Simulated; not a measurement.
# BSiTe3, a composed functional: a self-consistent calculation at fixed positions

Program: an electronic-structure code (development build), plane waves with its own PAW datasets. The cell is a known structure type with other elements put in, at an estimated volume. It was generated, and needn't be a real material.

## Input

Lengths are in Å, energies in eV and positions fractional. Keys for the starting density, mixing and convergence are left out.

```yaml
crystal:
  lattice:
    - [3.352081, 5.805974, 0.0]
    - [-3.352081, 5.805974, 0.0]
    - [0.0, 0.0, 6.760339]
  atoms:
    - { symbol: B, position: [0.3333, 0.3334, 0.4999] }
    - { symbol: Si, position: [0.0, 0.0, 0.3382] }
    - { symbol: Te, position: [0.0, 0.6601, 0.23403] }
    - { symbol: Te, position: [0.3399, 0.0, 0.23403] }
    - { symbol: Te, position: [0.6601, 0.3399, 0.23403] }
kpoints:
  mp_grid: { grid: [2, 2, 2], shift: [0, 0, 0] }
magnetization:
  spin_polarized: false
scf:
  occupations: { method: fermi_dirac }
hamiltonian:
  pseudopotentials: { kind: paw }
  xc:
    exchange: pbe
    correlation: pbe
    exx: { coeff: 0.484, omega: 0.33 }
basis:
  ecutwfc: 420
```

## Result

The hybrid ran on the mesh above. Its free energy and density were then corrected to a 3×3×3 mesh, by adding the change that a PBE run showed between the two meshes.

- Free energy: -21752.2257 eV per cell, -4350.4451 eV per atom (its zero depends on the PAW datasets)
- Valence electrons: 55
- k-points at the start of the run: 8
- Spin: not polarised

Electrons near each atom are the smooth valence density's integral over a sphere (radii in Å: B 1.15, Si 1.40, Te 1.40). The spheres may overlap, only waves up to 11 Å⁻¹ are summed, and the values aren't ionic charges.

| Atom | Electrons |
|---|---|
| B 1 | 1.91 |
| Si 2 | 3.47 |
| Te 3 | 14.07 |
| Te 4 | 14.07 |
| Te 5 | 14.07 |

Long-wave Fourier components of the smooth valence density, as its integral over the cell times exp(-iG·r), in electrons:

| h k l | d, Å | Re | Im |
|---|---|---|---|
| 0 0 1 | 6.760 | 0.20 | -44.8 |
| 0 1 0 | 5.806 | 0.56 | -1.99 |
| 1 0 0 | 5.806 | 0.56 | -1.99 |
| 1 1 0 | 5.806 | 0.56 | 1.99 |
| 0 1 1 | 4.405 | -0.05 | 0.62 |
| 0 1 -1 | 4.405 | -0.14 | 2.63 |
| 1 0 1 | 4.405 | -0.05 | 0.62 |
| 1 0 -1 | 4.405 | -0.14 | 2.63 |
| 1 1 1 | 4.405 | -0.14 | -2.63 |
| 1 1 -1 | 4.405 | -0.05 | -0.62 |
| 0 0 2 | 3.380 | -29.6 | -4.85 |
| 1 -1 0 | 3.352 | -12.7 | -26.6 |
| 1 2 0 | 3.352 | -12.7 | -26.6 |
| 2 1 0 | 3.352 | -12.7 | 26.6 |

This state isn't known to be the ground state.
